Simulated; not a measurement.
# MnBi2Te4LaN, r2SCAN +U: a self-consistent calculation at fixed positions

Program: an electronic-structure code (development build), plane waves with its own PAW datasets. The cell is a stack of two films. It was generated, and needn't be a real material.

## Input

Lengths are in Å, energies in eV and positions fractional. Keys for the starting density, mixing and convergence are left out.

```yaml
crystal:
  lattice:
    - [4.163669, 0.00359, 0.03207]
    - [2.078724, -3.589481, 0.012773]
    - [0.148932, 0.01749, 19.425208]
  atoms:
    - { symbol: Mn, position: [0.163983, 0.079974, 0.443953] }
    - { symbol: Bi, position: [0.473256, 0.540077, 0.187114] }
    - { symbol: Bi, position: [0.785197, 0.846671, 0.656383] }
    - { symbol: Te, position: [0.053955, 0.128976, 0.070248] }
    - { symbol: Te, position: [0.202399, 0.15455, 0.765556] }
    - { symbol: Te, position: [0.421124, 0.439008, 0.514755] }
    - { symbol: Te, position: [0.776832, 0.949983, 0.335199] }
    - { symbol: La, position: [0.56094, 0.604617, 0.940338] }
    - { symbol: "N", position: [0.847685, 0.984305, 0.877905] }
kpoints:
  mp_grid: { grid: [5, 5, 1], shift: [0.5, 0.5, 0.0] }
magnetization:
  spin_polarized: true
scf:
  occupations: { method: cold, width: 0.1397 }
hamiltonian:
  pseudopotentials: { kind: paw }
  xc: r2scan
  hubbard:
    projectors: all-electron-ortho-atomic
    sites: [{ species: Mn, l: d, u: 3.33, j: 0.52 }]
basis:
  ecutwfc: 500
```

## Result

- Free energy: -63355.2542 eV per cell, -7039.4727 eV per atom (its zero depends on the PAW datasets)
- Energy extrapolated to zero smearing: -63355.2560 eV per cell
- Valence electrons: 125
- k-points at the start of the run: 13
- Spin: collinear
- Total spin moment of the cell: about 4.4 μB

Electrons near each atom are the smooth valence density's integral over a sphere (radii in Å: Mn 1.40, Bi 1.40, Te 1.40, La 1.40, N 1.02). The spheres may overlap, only waves up to 11 Å⁻¹ are summed, and the values aren't ionic charges. The spin moments are the program's own, from other spheres that don't overlap.

| Atom | Electrons | Spin moment, μB |
|---|---|---|
| Mn 1 | 13.84 | 4.45 |
| Bi 2 | 12.56 | 0.08 |
| Bi 3 | 12.63 | 0.03 |
| Te 4 | 14.13 | 0.03 |
| Te 5 | 13.90 | -0.03 |
| Te 6 | 14.20 | -0.07 |
| Te 7 | 13.98 | -0.18 |
| La 8 | 8.12 | 0.01 |
| N 9 | 4.50 | -0.29 |

Eigenvalues of the Hubbard occupation matrices (spin up; spin down):

- Mn 1 3d: 0.97 0.99 0.99 1.00 1.00; 0.02 0.03 0.04 0.09 0.14

Long-wave Fourier components of the smooth valence density, as its integral over the cell times exp(-iG·r), in electrons:

| h k l | d, Å | Re | Im |
|---|---|---|---|
| 0 0 1 | 19.424 | -10.9 | -2.24 |
| 0 0 2 | 9.712 | 5.46 | -0.12 |
| 0 0 3 | 6.474 | -5.58 | -17.1 |
| 0 0 4 | 4.856 | 4.30 | 6.27 |
| 0 0 5 | 3.885 | -12.6 | 1.68 |
| 1 0 0 | 3.605 | 1.90 | -5.34 |
| 1 1 0 | 3.599 | 11.0 | -5.37 |
| 0 1 0 | 3.591 | 19.8 | -9.37 |
| 1 0 1 | 3.553 | 8.24 | 7.42 |
| 1 1 1 | 3.547 | 9.10 | -36.3 |
| 1 0 -1 | 3.535 | 2.16 | -1.15 |
| 0 1 -1 | 3.533 | -5.59 | -4.16 |
| 1 1 -1 | 3.531 | 6.15 | -0.50 |
| 0 1 1 | 3.530 | -3.23 | 2.93 |

This state isn't known to be the ground state.
